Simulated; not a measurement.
# S4GeP, a composed functional: a self-consistent calculation at fixed positions

Program: an electronic-structure code (development build), plane waves with its own PAW datasets. The cell is a known structure type with other elements put in, at an estimated volume, with no exact symmetry. It was generated, and needn't be a real material.

## Input

Lengths are in Å, energies in eV and positions fractional. Keys for the starting density, mixing and convergence are left out.

```yaml
crystal:
  lattice:
    - [0.10107289, 5.66399735, -0.0122653]
    - [5.43527692, 0.10107289, 0.0006301]
    - [2.76766741, 2.89241469, -4.60153809]
  atoms:
    - { symbol: S, position: [0.365032, 0.431633, 0.740185] }
    - { symbol: S, position: [0.570485, 0.106601, 0.261412] }
    - { symbol: S, position: [0.894416, 0.824266, 0.739365] }
    - { symbol: S, position: [0.179555, 0.642191, 0.248449] }
    - { symbol: Ge, position: [0.985325, 0.996518, 0.00598] }
    - { symbol: P, position: [0.252385, 0.754023, 0.490324] }
kpoints:
  mp_grid: { grid: [4, 4, 4], shift: [0.0, 0.5, 0.0] }
magnetization:
  spin_polarized: false
scf:
  occupations: { method: fermi_dirac }
  lower_state_search: "off"
hamiltonian:
  pseudopotentials: { kind: paw }
  xc: { exchange: r2scan, correlation: pbesol }
basis:
  ecutwfc: 500
```

## Result

- Free energy: -8704.9659 eV per cell, -1450.8276 eV per atom (its zero depends on the PAW datasets)
- Energy extrapolated to zero smearing: -8704.9195 eV per cell
- Valence electrons: 43
- k-points at the start of the run: 32
- Spin: not polarised

Electrons near each atom are the smooth valence density's integral over a sphere (radii in Å: S 1.32, Ge 1.40, P 1.39). The spheres may overlap, only waves up to 11 Å⁻¹ are summed, and the values aren't ionic charges.

| Atom | Electrons |
|---|---|
| S 1 | 5.42 |
| S 2 | 5.46 |
| S 3 | 5.47 |
| S 4 | 5.45 |
| Ge 5 | 12.78 |
| P 6 | 5.64 |

Long-wave Fourier components of the smooth valence density, as its integral over the cell times exp(-iG·r), in electrons:

| h k l | d, Å | Re | Im |
|---|---|---|---|
| 1 0 1 | 4.830 | 10.2 | 6.19 |
| 1 0 0 | 4.811 | 9.98 | -4.70 |
| 0 1 0 | 4.678 | 10.3 | 5.98 |
| 0 1 1 | 4.676 | 10.1 | -5.75 |
| 0 0 1 | 4.596 | 7.56 | -0.56 |
| 1 1 1 | 3.993 | 7.89 | 0.47 |
| 1 -1 0 | 3.850 | 7.78 | 0.68 |
| 1 1 2 | 3.018 | 11.4 | -9.52 |
| 1 1 0 | 3.010 | 11.4 | 10.9 |
| 1 -1 1 | 2.956 | 11.0 | 10.0 |
| 1 -1 -1 | 2.947 | 10.8 | -8.55 |
| 2 0 1 | 2.830 | 2.27 | 1.49 |
| 0 2 1 | 2.716 | 2.84 | 0.07 |
| 1 0 2 | 2.699 | 9.64 | 0.10 |

This state isn't known to be the ground state.
